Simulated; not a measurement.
# Sr2F2Bi2W4, PBE: a self-consistent calculation at fixed positions

Program: an electronic-structure code (development build), plane waves with its own PAW datasets. The cell is a known structure type with other elements put in, then strained and with its atoms displaced. It was generated, and needn't be a real material.

## Input

Lengths are in Å, energies in eV and positions fractional. Keys for the starting density, mixing and convergence are left out.

```yaml
crystal:
  lattice:
    - [3.919205, -0.139334, 0.050976]
    - [-0.139334, 4.022149, 0.038798]
    - [0.172635, 0.131394, 13.795791]
  atoms:
    - { symbol: Sr, position: [0.234628, 0.243102, 0.109838] }
    - { symbol: Sr, position: [0.722365, 0.769743, 0.898911] }
    - { symbol: F, position: [0.731748, 0.235817, 0.997286] }
    - { symbol: F, position: [0.268242, 0.75402, 0.998373] }
    - { symbol: Bi, position: [0.235574, 0.240787, 0.624827] }
    - { symbol: Bi, position: [0.746886, 0.733367, 0.367707] }
    - { symbol: W, position: [0.262662, 0.240955, 0.37646] }
    - { symbol: W, position: [0.724271, 0.766077, 0.626936] }
    - { symbol: W, position: [0.253228, 0.237293, 0.80747] }
    - { symbol: W, position: [0.793849, 0.739044, 0.182445] }
kpoints:
  mp_grid: { grid: [5, 5, 2], shift: [0.0, 0.5, 0.5] }
magnetization:
  spin_polarized: false
scf:
  occupations: { method: fermi_dirac }
  lower_state_search: "off"
hamiltonian:
  pseudopotentials: { kind: paw }
  xc: pbe
basis:
  ecutwfc: 420
```

## Result

- Free energy: -75020.6266 eV per cell, -7502.0627 eV per atom (its zero depends on the PAW datasets)
- Energy extrapolated to zero smearing: -75020.3550 eV per cell
- Valence electrons: 120
- k-points at the start of the run: 25
- Spin: not polarised

Electrons near each atom are the smooth valence density's integral over a sphere (radii in Å: Sr 1.40, F 0.96, Bi 1.40, W 1.40). The spheres may overlap, only waves up to 11 Å⁻¹ are summed, and the values aren't ionic charges.

| Atom | Electrons |
|---|---|
| Sr 1 | 8.32 |
| Sr 2 | 8.32 |
| F 3 | 6.72 |
| F 4 | 6.73 |
| Bi 5 | 13.22 |
| Bi 6 | 13.19 |
| W 7 | 12.16 |
| W 8 | 12.16 |
| W 9 | 12.26 |
| W 10 | 12.31 |

Long-wave Fourier components of the smooth valence density, as its integral over the cell times exp(-iG·r), in electrons:

| h k l | d, Å | Re | Im |
|---|---|---|---|
| 0 0 1 | 13.790 | 0.16 | -0.17 |
| 0 0 2 | 6.895 | -1.24 | -1.03 |
| 0 0 3 | 4.597 | 19.3 | -0.18 |
| 0 1 0 | 4.014 | 2.88 | -0.07 |
| 1 0 0 | 3.911 | -1.11 | -0.44 |
| 0 1 1 | 3.876 | 11.7 | 4.34 |
| 0 1 -1 | 3.833 | -10.1 | -1.76 |
| 1 0 1 | 3.789 | 10.7 | -2.13 |
| 1 0 -1 | 3.737 | -10.2 | 4.24 |
| 0 1 2 | 3.500 | 0.94 | -0.44 |
| 0 0 4 | 3.448 | -32.2 | 0.79 |
| 1 0 2 | 3.441 | -3.16 | -3.26 |
| 0 1 -2 | 3.438 | 0.79 | 0.68 |
| 1 0 -2 | 3.364 | -2.54 | 3.79 |

This state isn't known to be the ground state.
